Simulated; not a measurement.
# F12Cs4Mn2K2, a composed functional +U: a self-consistent calculation at fixed positions

Program: an electronic-structure code (development build), plane waves with its own PAW datasets. The cell is strained, with displaced atoms. It was generated, and needn't be a real material.

## Input

Lengths are in Å, energies in eV and positions fractional. Keys for the starting density, mixing and convergence are left out.

```yaml
crystal:
  lattice:
    - [-3.105703, 3.087431, 4.488777]
    - [6.006535, -0.032794, -0.117374]
    - [3.040115, 9.15194, -4.458243]
  atoms:
    - { symbol: F, position: [0.314304, 0.205239, 0.886872], spin: 0.0 }
    - { symbol: F, position: [0.830512, 0.221404, 0.395487], spin: 0.0 }
    - { symbol: F, position: [0.178461, 0.791489, 0.610857], spin: 0.0 }
    - { symbol: F, position: [0.678998, 0.780603, 0.107917], spin: 0.0 }
    - { symbol: F, position: [0.107494, 0.219075, 0.103958], spin: 0.0 }
    - { symbol: F, position: [0.601398, 0.207918, 0.613062], spin: 0.0 }
    - { symbol: F, position: [0.103376, 0.772441, 0.106087], spin: 0.0 }
    - { symbol: F, position: [0.605761, 0.786164, 0.604339], spin: 0.0 }
    - { symbol: F, position: [0.388513, 0.796484, 0.400378], spin: 0.0 }
    - { symbol: F, position: [0.898744, 0.799824, 0.892239], spin: 0.0 }
    - { symbol: F, position: [0.385388, 0.199346, 0.398415], spin: 0.0 }
    - { symbol: F, position: [0.900732, 0.215265, 0.897927], spin: 0.0 }
    - { symbol: Cs, position: [0.365587, 0.736997, 0.878679], spin: 0.0 }
    - { symbol: Cs, position: [0.875209, 0.741636, 0.380586], spin: 0.0 }
    - { symbol: Cs, position: [0.108067, 0.251902, 0.629611], spin: 0.0 }
    - { symbol: Cs, position: [0.626391, 0.252943, 0.125085], spin: 0.0 }
    - { symbol: Mn, position: [0.000452, 0.998446, 0.007517], spin: 4.5 }
    - { symbol: Mn, position: [0.501302, 0.011253, 0.490064], spin: -4.5 }
    - { symbol: K, position: [0.250884, 0.483856, 0.25578], spin: 0.0 }
    - { symbol: K, position: [0.748121, 0.502407, 0.745016], spin: 0.0 }
kpoints:
  mp_grid: { grid: [4, 4, 2], shift: [0.5, 0.0, 0.0] }
magnetization:
  spin_polarized: true
scf:
  occupations: { method: fermi_dirac }
hamiltonian:
  pseudopotentials: { kind: paw }
  xc: { exchange: r2scan, correlation: pbe }
  hubbard:
    projectors: all-electron-ortho-atomic
    sites: [{ species: Mn, l: d, u_eff: 3.16 }]
basis:
  ecutwfc: 500
```

## Result

- Free energy: -43372.8625 eV per cell, -2168.6431 eV per atom (its zero depends on the PAW datasets)
- Energy extrapolated to zero smearing: -43372.8625 eV per cell
- Valence electrons: 168
- k-points at the start of the run: 16
- Spin: collinear
- Total spin moment of the cell: about 0.0 μB

Electrons near each atom are the smooth valence density's integral over a sphere (radii in Å: F 0.96, Cs 1.40, Mn 1.40, K 1.40). The spheres may overlap, only waves up to 11 Å⁻¹ are summed, and the values aren't ionic charges. The spin moments are the program's own, from other spheres that don't overlap.

| Atom | Electrons | Spin moment, μB |
|---|---|---|
| F 1 | 6.80 | 0.06 |
| F 2 | 6.82 | -0.07 |
| F 3 | 6.80 | -0.06 |
| F 4 | 6.82 | 0.06 |
| F 5 | 6.84 | 0.01 |
| F 6 | 6.80 | 0.00 |
| F 7 | 6.81 | 0.03 |
| F 8 | 6.79 | -0.01 |
| F 9 | 6.88 | -0.02 |
| F 10 | 6.80 | -0.01 |
| F 11 | 6.88 | -0.03 |
| F 12 | 6.82 | 0.03 |
| Cs 13 | 6.73 | 0.00 |
| Cs 14 | 6.72 | 0.00 |
| Cs 15 | 6.73 | 0.00 |
| Cs 16 | 6.72 | 0.00 |
| Mn 17 | 16.15 | 3.18 |
| Mn 18 | 16.52 | -3.06 |
| K 19 | 7.94 | 0.00 |
| K 20 | 7.95 | 0.00 |

Long-wave Fourier components of the smooth valence density, as its integral over the cell times exp(-iG·r), in electrons:

| h k l | d, Å | Re | Im |
|---|---|---|---|
| 0 0 1 | 10.041 | -0.62 | -0.25 |
| 1 0 0 | 5.319 | 1.82 | -0.90 |
| 1 -1 0 | 5.230 | -0.13 | -0.93 |
| 0 1 1 | 5.089 | -1.13 | 0.48 |
| 1 -1 -1 | 5.059 | 29.8 | 1.26 |
| 1 0 1 | 5.043 | 29.7 | -0.11 |
| 0 0 2 | 5.020 | 29.7 | -0.01 |
| 0 1 0 | 4.879 | 28.7 | -1.32 |
| 1 0 -1 | 4.420 | 44.1 | -0.46 |
| 1 -1 1 | 4.308 | 44.8 | 1.93 |
| 0 1 2 | 4.263 | 45.2 | 2.45 |
| 1 -1 -2 | 4.034 | -1.09 | 2.04 |
| 1 0 2 | 3.979 | 2.80 | -1.26 |
| 0 1 -1 | 3.914 | -0.34 | 0.91 |

This state isn't known to be the ground state.
